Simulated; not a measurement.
# LiBC4N4, a composed functional: a self-consistent calculation at fixed positions

Program: an electronic-structure code (development build), plane waves with its own PAW datasets. The cell matches entry 4308584 of the Crystallography Open Database, at 0.970 times its volume per atom.

## Input

Lengths are in Å, energies in eV and positions fractional. Keys for the starting density, mixing and convergence are left out.

```yaml
crystal:
  lattice:
    - [5.426638, 0.0, 0.0]
    - [0.0, 5.426638, 0.0]
    - [0.0, 0.0, 5.426638]
  atoms:
    - { symbol: Li, position: [0.5, 0.5, 0.5] }
    - { symbol: B, position: [0.0, 0.0, 0.0] }
    - { symbol: C, position: [0.83314, 0.16686, 0.16686] }
    - { symbol: C, position: [0.16686, 0.16686, 0.83314] }
    - { symbol: C, position: [0.16686, 0.83314, 0.16686] }
    - { symbol: C, position: [0.83314, 0.83314, 0.83314] }
    - { symbol: "N", position: [0.7129, 0.2871, 0.2871] }
    - { symbol: "N", position: [0.2871, 0.2871, 0.7129] }
    - { symbol: "N", position: [0.2871, 0.7129, 0.2871] }
    - { symbol: "N", position: [0.7129, 0.7129, 0.7129] }
kpoints:
  mp_grid: { grid: [4, 4, 4], shift: [0.5, 0.5, 0.5] }
magnetization:
  spin_polarized: false
scf:
  occupations: { method: gaussian, width: 0.013 }
  lower_state_search: "off"
hamiltonian:
  pseudopotentials: { kind: paw }
  xc: { exchange: { b88: 0.29, pbe: 0.71 }, correlation: pbesol }
basis:
  ecutwfc: 420
```

## Result

- Free energy: -2911.2317 eV per cell, -291.1232 eV per atom (its zero depends on the PAW datasets)
- Energy extrapolated to zero smearing: -2911.2317 eV per cell
- Valence electrons: 42
- k-points at the start of the run: 4
- Spin: not polarised

Electrons near each atom are the smooth valence density's integral over a sphere (radii in Å: Li 1.40, B 1.15, C 1.06, N 1.02). The spheres may overlap, only waves up to 11 Å⁻¹ are summed, and the values aren't ionic charges.

| Atom | Electrons |
|---|---|
| Li 1 | 3.45 |
| B 2 | 4.07 |
| C 3 | 4.88 |
| C 4 | 4.88 |
| C 5 | 4.88 |
| C 6 | 4.88 |
| N 7 | 5.37 |
| N 8 | 5.37 |
| N 9 | 5.37 |
| N 10 | 5.37 |

Long-wave Fourier components of the smooth valence density, as its integral over the cell times exp(-iG·r), in electrons:

| h k l | d, Å | Re | Im |
|---|---|---|---|
| 0 0 1 | 5.427 | 2.22 | 0.00 |
| 0 1 0 | 5.427 | 2.22 | 0.00 |
| 1 0 0 | 5.427 | 2.22 | 0.00 |
| 0 1 1 | 3.837 | 7.56 | 0.00 |
| 0 1 -1 | 3.837 | 7.56 | 0.00 |
| 1 0 1 | 3.837 | 7.56 | 0.00 |
| 1 0 -1 | 3.837 | 7.56 | 0.00 |
| 1 1 0 | 3.837 | 7.56 | 0.00 |
| 1 -1 0 | 3.837 | 7.56 | 0.00 |
| 1 1 1 | 3.133 | 0.58 | -19.1 |
| 1 1 -1 | 3.133 | 0.58 | 19.1 |
| 1 -1 1 | 3.133 | 0.58 | 19.1 |
| 1 -1 -1 | 3.133 | 0.58 | -19.1 |
| 0 0 2 | 2.713 | -12.0 | 0.00 |

This state isn't known to be the ground state.
